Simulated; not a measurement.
# Si2P2Ta2, r2SCAN: a self-consistent calculation at fixed positions

Program: an electronic-structure code (development build), plane waves with its own PAW datasets. The cell is a known structure type with other elements put in, then strained and with its atoms displaced. It was generated, and needn't be a real material.

## Input

Lengths are in Å, energies in eV and positions fractional. Keys for the starting density, mixing and convergence are left out.

```yaml
crystal:
  lattice:
    - [3.494862, 0.004837, -0.012721]
    - [0.004837, 3.536812, 0.012678]
    - [-0.028565, 0.028468, 7.871047]
  atoms:
    - { symbol: Si, position: [0.047244, 0.991474, 0.992779] }
    - { symbol: Si, position: [0.515552, 0.480106, 0.999558] }
    - { symbol: P, position: [0.482813, 0.993493, 0.606923] }
    - { symbol: P, position: [0.993841, 0.477294, 0.381961] }
    - { symbol: Ta, position: [0.539193, 0.010809, 0.257881] }
    - { symbol: Ta, position: [0.033094, 0.493605, 0.744822] }
kpoints:
  mp_grid: { grid: [5, 5, 3], shift: [0.5, 0.5, 0.0] }
magnetization:
  spin_polarized: false
scf:
  occupations: { method: fermi_dirac }
  lower_state_search: "off"
hamiltonian:
  pseudopotentials: { kind: paw }
  xc: r2scan
basis:
  ecutwfc: 500
```

## Result

- Free energy: -22688.4223 eV per cell, -3781.4037 eV per atom (its zero depends on the PAW datasets)
- Energy extrapolated to zero smearing: -22688.4009 eV per cell
- Valence electrons: 44
- k-points at the start of the run: 38
- Spin: not polarised

Electrons near each atom are the smooth valence density's integral over a sphere (radii in Å: Si 1.40, P 1.39, Ta 1.40). The spheres may overlap, only waves up to 11 Å⁻¹ are summed, and the values aren't ionic charges.

| Atom | Electrons |
|---|---|
| Si 1 | 3.81 |
| Si 2 | 3.81 |
| P 3 | 4.58 |
| P 4 | 4.62 |
| Ta 5 | 11.24 |
| Ta 6 | 11.23 |

Long-wave Fourier components of the smooth valence density, as its integral over the cell times exp(-iG·r), in electrons:

| h k l | d, Å | Re | Im |
|---|---|---|---|
| 0 0 1 | 7.871 | -0.85 | -0.06 |
| 0 0 2 | 3.935 | -12.3 | 0.54 |
| 0 1 0 | 3.537 | 0.02 | -1.24 |
| 1 0 0 | 3.495 | 0.01 | -0.20 |
| 0 1 1 | 3.235 | -0.71 | -11.4 |
| 0 1 -1 | 3.217 | 0.25 | 11.5 |
| 1 0 -1 | 3.203 | -3.29 | -11.4 |
| 1 0 1 | 3.186 | 3.57 | 10.9 |
| 0 1 2 | 2.640 | 0.46 | -1.08 |
| 0 0 3 | 2.624 | 3.83 | 0.20 |
| 1 0 -2 | 2.623 | 0.13 | -2.11 |
| 0 1 -2 | 2.621 | -0.05 | 2.15 |
| 1 0 2 | 2.604 | -0.65 | 1.33 |
| 1 1 0 | 2.489 | -10.8 | 2.00 |

This state isn't known to be the ground state.
